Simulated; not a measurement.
# Pd5Sr, PBE: a self-consistent calculation at fixed positions

Program: an electronic-structure code (development build), plane waves with its own PAW datasets. The cell is a known structure type with other elements put in, at an estimated volume. It was generated, and needn't be a real material.

## Input

Lengths are in Å, energies in eV and positions fractional. Keys for the starting density, mixing and convergence are left out.

```yaml
crystal:
  lattice:
    - [5.36333913, 0.0, 0.0]
    - [-2.68166906, 4.64478908, 0.0]
    - [0.0, 0.0, 4.33678149]
  atoms:
    - { symbol: Pd, position: [0.5, 0.0, 0.5] }
    - { symbol: Pd, position: [0.5, 0.5, 0.5] }
    - { symbol: Pd, position: [0.0, 0.5, 0.5] }
    - { symbol: Pd, position: [0.3333, 0.6667, 0.0] }
    - { symbol: Pd, position: [0.6666, 0.3333, 0.0] }
    - { symbol: Sr, position: [0.0, 0.0, 0.0] }
kpoints:
  mp_grid: { grid: [4, 4, 4], shift: [0.0, 0.0, 0.0] }
magnetization:
  spin_polarized: false
scf:
  occupations: { method: gaussian, width: 0.171 }
hamiltonian:
  pseudopotentials: { kind: paw }
  xc: pbe
basis:
  ecutwfc: 420
```

## Result

- Free energy: -38410.5763 eV per cell, -6401.7627 eV per atom (its zero depends on the PAW datasets)
- Energy extrapolated to zero smearing: -38410.5514 eV per cell
- Valence electrons: 100
- k-points at the start of the run: 21
- Spin: not polarised

Electrons near each atom are the smooth valence density's integral over a sphere (radii in Å: Pd 1.40, Sr 1.40). The spheres may overlap, only waves up to 11 Å⁻¹ are summed, and the values aren't ionic charges.

| Atom | Electrons |
|---|---|
| Pd 1 | 17.41 |
| Pd 2 | 17.42 |
| Pd 3 | 17.42 |
| Pd 4 | 17.40 |
| Pd 5 | 17.40 |
| Sr 6 | 8.11 |

Long-wave Fourier components of the smooth valence density, as its integral over the cell times exp(-iG·r), in electrons:

| h k l | d, Å | Re | Im |
|---|---|---|---|
| 0 1 0 | 4.645 | -22.9 | 0.00 |
| 1 -1 0 | 4.645 | -22.9 | 0.00 |
| 1 0 0 | 4.645 | -22.9 | 0.00 |
| 0 0 1 | 4.337 | -7.83 | 0.00 |
| 0 1 1 | 3.170 | 4.91 | 0.00 |
| 0 1 -1 | 3.170 | 4.91 | 0.00 |
| 1 -1 1 | 3.170 | 4.90 | 0.00 |
| 1 -1 -1 | 3.170 | 4.90 | 0.00 |
| 1 0 1 | 3.170 | 4.90 | 0.00 |
| 1 0 -1 | 3.170 | 4.90 | 0.00 |
| 1 -2 0 | 2.682 | 14.4 | 0.01 |
| 1 1 0 | 2.682 | 14.4 | 0.01 |
| 2 -1 0 | 2.682 | 14.4 | 0.01 |
| 0 2 0 | 2.322 | 21.2 | 0.00 |

This state isn't known to be the ground state.
